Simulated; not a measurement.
# PbTiO3, HSE06: a self-consistent calculation at fixed positions

Program: an electronic-structure code (development build), plane waves with its own PAW datasets. The cell matches entry 2107531 of the Crystallography Open Database, at 0.999 times its volume per atom.

## Input

Lengths are in Å, energies in eV and positions fractional. Keys for the starting density, mixing and convergence are left out.

```yaml
crystal:
  lattice:
    - [3.96258648, 0.0, 0.0]
    - [0.0, 3.96258648, 0.0]
    - [0.0, 0.0, 3.96258648]
  atoms:
    - { symbol: Pb, position: [0.0, 0.0, 0.0], spin: 0.0 }
    - { symbol: Ti, position: [0.5, 0.5, 0.5], spin: 1.0 }
    - { symbol: O, position: [0.0, 0.5, 0.5], spin: 0.0 }
    - { symbol: O, position: [0.5, 0.0, 0.5], spin: 0.0 }
    - { symbol: O, position: [0.5, 0.5, 0.0], spin: 0.0 }
kpoints:
  mp_grid: { grid: [3, 3, 3], shift: [0, 0, 0] }
magnetization:
  spin_polarized: true
scf:
  occupations: { method: fermi_dirac }
hamiltonian:
  pseudopotentials: { kind: paw }
  xc: hse06
basis:
  ecutwfc: 420
```

## Result

The hybrid ran on the mesh above. Its free energy and density were then corrected to a 5×5×5 mesh, by adding the change that a PBE run showed between the two meshes.

- Free energy: -16114.7426 eV per cell, -3222.9485 eV per atom (its zero depends on the PAW datasets)
- Valence electrons: 44
- k-points at the start of the run: 4
- Spin: collinear, with every site's spin moment under 0.01 μB

Electrons near each atom are the smooth valence density's integral over a sphere (radii in Å: Pb 1.40, Ti 1.40, O 0.95). The spheres may overlap, only waves up to 11 Å⁻¹ are summed, and the values aren't ionic charges.

| Atom | Electrons |
|---|---|
| Pb 1 | 11.73 |
| Ti 2 | 11.70 |
| O 3 | 5.73 |
| O 4 | 5.73 |
| O 5 | 5.73 |

Long-wave Fourier components of the smooth valence density, as its integral over the cell times exp(-iG·r), in electrons:

| h k l | d, Å | Re | Im |
|---|---|---|---|
| 0 0 1 | 3.963 | -4.32 | 0.00 |
| 0 1 0 | 3.963 | -4.32 | 0.00 |
| 1 0 0 | 3.963 | -4.32 | 0.00 |
| 0 1 1 | 2.802 | 9.28 | 0.00 |
| 0 1 -1 | 2.802 | 9.28 | 0.00 |
| 1 0 1 | 2.802 | 9.28 | 0.00 |
| 1 0 -1 | 2.802 | 9.28 | 0.00 |
| 1 1 0 | 2.802 | 9.28 | 0.00 |
| 1 -1 0 | 2.802 | 9.28 | 0.00 |
| 1 1 1 | 2.288 | 10.6 | 0.00 |
| 1 1 -1 | 2.288 | 10.6 | 0.00 |
| 1 -1 1 | 2.288 | 10.6 | 0.00 |
| 1 -1 -1 | 2.288 | 10.6 | 0.00 |
| 0 0 2 | 1.981 | 17.9 | 0.00 |

This state isn't known to be the ground state. A hybrid can settle in a wrong state on a partly filled d or f shell, so these values are doubtful.
